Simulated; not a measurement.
# K2CdSe2O6, a composed functional: a self-consistent calculation at fixed positions

Program: an electronic-structure code (development build), plane waves with its own PAW datasets. The cell is a slab in vacuum. It was generated, and needn't be a real material.

## Input

Lengths are in Å, energies in eV and positions fractional. Keys for the starting density, mixing and convergence are left out.

```yaml
crystal:
  lattice:
    - [5.750024, 0.0, 0.0]
    - [0.103516, -7.379426, 0.0]
    - [0.0, 0.0, 14.472106]
  atoms:
    - { symbol: K, position: [0.572564, 0.269689, 0.15017] }
    - { symbol: K, position: [0.073995, 0.510582, 0.081889] }
    - { symbol: Cd, position: [0.585475, 0.73064, 0.269902] }
    - { symbol: Se, position: [0.561315, 0.841814, 0.03521] }
    - { symbol: Se, position: [0.079157, 0.934832, 0.194042] }
    - { symbol: O, position: [0.302684, 0.483223, 0.273927] }
    - { symbol: O, position: [0.568673, 0.649399, 0.108093] }
    - { symbol: O, position: [0.846359, 0.490239, 0.273615] }
    - { symbol: O, position: [0.848189, 0.982244, 0.269572] }
    - { symbol: O, position: [0.314742, 0.985581, 0.266236] }
    - { symbol: O, position: [0.070572, 0.12586, 0.115731] }
kpoints:
  mp_grid: { grid: [3, 3, 1], shift: [0.5, 0.0, 0.0] }
magnetization:
  spin_polarized: false
scf:
  occupations: { method: gaussian, width: 0.0122 }
  lower_state_search: "off"
hamiltonian:
  pseudopotentials: { kind: paw }
  xc: { exchange: pbe, correlation: pbe }
basis:
  ecutwfc: 420
```

## Result

- Free energy: -25661.7732 eV per cell, -2332.8885 eV per atom (its zero depends on the PAW datasets)
- Energy extrapolated to zero smearing: -25661.7711 eV per cell
- Valence electrons: 106
- k-points at the start of the run: 5
- Spin: not polarised

Electrons near each atom are the smooth valence density's integral over a sphere (radii in Å: K 1.40, Cd 1.40, Se 1.40, O 0.95). The spheres may overlap, only waves up to 11 Å⁻¹ are summed, and the values aren't ionic charges.

| Atom | Electrons |
|---|---|
| K 1 | 7.81 |
| K 2 | 7.79 |
| Cd 3 | 18.47 |
| Se 4 | 15.15 |
| Se 5 | 16.17 |
| O 6 | 5.21 |
| O 7 | 5.58 |
| O 8 | 5.24 |
| O 9 | 5.60 |
| O 10 | 5.60 |
| O 11 | 5.57 |

Long-wave Fourier components of the smooth valence density, as its integral over the cell times exp(-iG·r), in electrons:

| h k l | d, Å | Re | Im |
|---|---|---|---|
| 0 0 1 | 14.472 | 36.5 | -80.2 |
| 0 1 0 | 7.379 | 11.3 | 29.7 |
| 0 0 2 | 7.236 | -34.5 | -30.7 |
| 0 1 1 | 6.574 | 26.4 | 0.26 |
| 0 1 -1 | 6.574 | -13.7 | 16.3 |
| 1 0 0 | 5.750 | -13.3 | 6.13 |
| 1 0 1 | 5.343 | -2.02 | 6.52 |
| 1 0 -1 | 5.343 | -8.59 | -4.72 |
| 0 1 2 | 5.167 | -5.89 | -13.7 |
| 0 1 -2 | 5.167 | -2.75 | -0.96 |
| 0 0 3 | 4.824 | 1.48 | 15.4 |
| 1 1 0 | 4.567 | -4.30 | -24.8 |
| 1 -1 0 | 4.505 | 16.9 | 16.2 |
| 1 0 2 | 4.502 | -7.37 | -4.40 |

This state isn't known to be the ground state.
